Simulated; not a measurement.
# SnCoS4Lu2, r2SCAN: a self-consistent calculation at fixed positions

Program: an electronic-structure code (development build), plane waves with its own PAW datasets. The cell is a known structure type with other elements put in, then strained and with its atoms displaced. It was generated, and needn't be a real material.

## Input

Lengths are in Å, energies in eV and positions fractional. Keys for the starting density, mixing and convergence are left out.

```yaml
crystal:
  lattice:
    - [0.013566, 5.71525, -0.074168]
    - [5.840983, 0.013566, 0.119413]
    - [2.807886, 2.938561, -5.741968]
  atoms:
    - { symbol: Sn, position: [0.509, 0.477407, 0.997028] }
    - { symbol: Co, position: [0.025017, 0.013241, 0.993594] }
    - { symbol: S, position: [0.384064, 0.377717, 0.748293] }
    - { symbol: S, position: [0.61716, 0.09771, 0.295884] }
    - { symbol: S, position: [0.894564, 0.876681, 0.735149] }
    - { symbol: S, position: [0.106656, 0.643029, 0.261782] }
    - { symbol: Lu, position: [0.753226, 0.236637, 0.505448] }
    - { symbol: Lu, position: [0.243817, 0.74022, 0.494312] }
kpoints:
  mp_grid: { grid: [4, 4, 3], shift: [0.0, 0.0, 0.0] }
magnetization:
  spin_polarized: false
scf:
  occupations: { method: fermi_dirac }
  lower_state_search: "off"
hamiltonian:
  pseudopotentials: { kind: paw }
  xc: r2scan
total_charge: 1
basis:
  ecutwfc: 500
```

## Result

- Free energy: -44295.9545 eV per cell, -5536.9943 eV per atom (its zero depends on the PAW datasets)
- Energy extrapolated to zero smearing: -44295.8072 eV per cell
- Valence electrons: 104
- k-points at the start of the run: 26
- Spin: not polarised

Electrons near each atom are the smooth valence density's integral over a sphere (radii in Å: Sn 1.40, Co 1.39, S 1.32, Lu 1.40). The spheres may overlap, only waves up to 11 Å⁻¹ are summed, and the values aren't ionic charges.

| Atom | Electrons |
|---|---|
| Sn 1 | 12.14 |
| Co 2 | 16.08 |
| S 3 | 5.55 |
| S 4 | 5.54 |
| S 5 | 5.51 |
| S 6 | 5.51 |
| Lu 7 | 23.11 |
| Lu 8 | 23.14 |

Long-wave Fourier components of the smooth valence density, as its integral over the cell times exp(-iG·r), in electrons:

| h k l | d, Å | Re | Im |
|---|---|---|---|
| 0 0 1 | 5.760 | -19.2 | 0.97 |
| 0 1 0 | 5.296 | 5.42 | -1.80 |
| 1 0 1 | 5.172 | 1.87 | -2.40 |
| 0 1 1 | 5.122 | 4.97 | -2.92 |
| 1 0 0 | 5.066 | 5.48 | -1.70 |
| 1 1 1 | 4.094 | -15.6 | -5.29 |
| 1 -1 0 | 4.072 | -15.5 | -1.57 |
| 1 -1 1 | 3.402 | 59.6 | 8.37 |
| 1 1 0 | 3.353 | 58.0 | 13.3 |
| 1 1 2 | 3.321 | 56.1 | -10.4 |
| 0 1 -1 | 3.270 | 1.24 | -2.22 |
| 1 -1 -1 | 3.253 | 57.9 | -17.6 |
| 1 0 2 | 3.226 | 6.89 | -1.66 |
| 1 0 -1 | 3.149 | 4.44 | -2.39 |

This state isn't known to be the ground state.
